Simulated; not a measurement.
# Pb4Pd2, PBE: a self-consistent calculation at fixed positions

Program: an electronic-structure code (development build), plane waves with its own PAW datasets. The cell matches entry 1523055 of the Crystallography Open Database, at 0.997 times its volume per atom.

## Input

Lengths are in Å, energies in eV and positions fractional. Keys for the starting density, mixing and convergence are left out.

```yaml
crystal:
  lattice:
    - [-3.420721, 3.420721, 2.913282]
    - [3.420721, -3.420721, 2.913282]
    - [3.420721, 3.420721, -2.913282]
  atoms:
    - { symbol: Pb, position: [0.658, 0.158, 0.816] }
    - { symbol: Pb, position: [0.158, 0.342, 0.5] }
    - { symbol: Pb, position: [0.342, 0.842, 0.184] }
    - { symbol: Pb, position: [0.842, 0.658, 0.5] }
    - { symbol: Pd, position: [0.25, 0.25, 0.0] }
    - { symbol: Pd, position: [0.75, 0.75, 0.0] }
kpoints:
  mp_grid: { grid: [4, 4, 4], shift: [0.5, 0.5, 0.5] }
magnetization:
  spin_polarized: false
scf:
  occupations: { method: fermi_dirac }
  lower_state_search: "off"
hamiltonian:
  pseudopotentials: { kind: paw }
  xc: pbe
basis:
  ecutwfc: 420
```

## Result

- Free energy: -61572.2942 eV per cell, -10262.0490 eV per atom (its zero depends on the PAW datasets)
- Energy extrapolated to zero smearing: -61572.2332 eV per cell
- Valence electrons: 92
- k-points at the start of the run: 11
- Spin: not polarised

Electrons near each atom are the smooth valence density's integral over a sphere (radii in Å: Pb 1.40, Pd 1.40). The spheres may overlap, only waves up to 11 Å⁻¹ are summed, and the values aren't ionic charges.

| Atom | Electrons |
|---|---|
| Pb 1 | 12.06 |
| Pb 2 | 12.06 |
| Pb 3 | 12.06 |
| Pb 4 | 12.06 |
| Pd 5 | 17.29 |
| Pd 6 | 17.29 |

Long-wave Fourier components of the smooth valence density, as its integral over the cell times exp(-iG·r), in electrons:

| h k l | d, Å | Re | Im |
|---|---|---|---|
| 0 0 1 | 4.838 | 17.5 | 0.00 |
| 1 -1 0 | 4.838 | 17.5 | 0.00 |
| 1 -1 1 | 3.421 | 12.0 | 0.00 |
| 1 -1 -1 | 3.421 | 12.0 | 0.00 |
| 1 1 -1 | 2.913 | 6.23 | 0.00 |
| 0 1 1 | 2.709 | 20.4 | 0.00 |
| 0 1 -2 | 2.709 | -20.4 | 0.00 |
| 1 0 1 | 2.709 | -20.4 | 0.00 |
| 1 0 -2 | 2.709 | 20.4 | 0.00 |
| 1 -2 0 | 2.709 | -20.4 | 0.00 |
| 1 -2 1 | 2.709 | 20.4 | 0.00 |
| 2 -1 0 | 2.709 | 20.4 | 0.00 |
| 2 -1 -1 | 2.709 | -20.4 | 0.00 |
| 0 2 -1 | 2.496 | -26.9 | 0.00 |

This state isn't known to be the ground state.
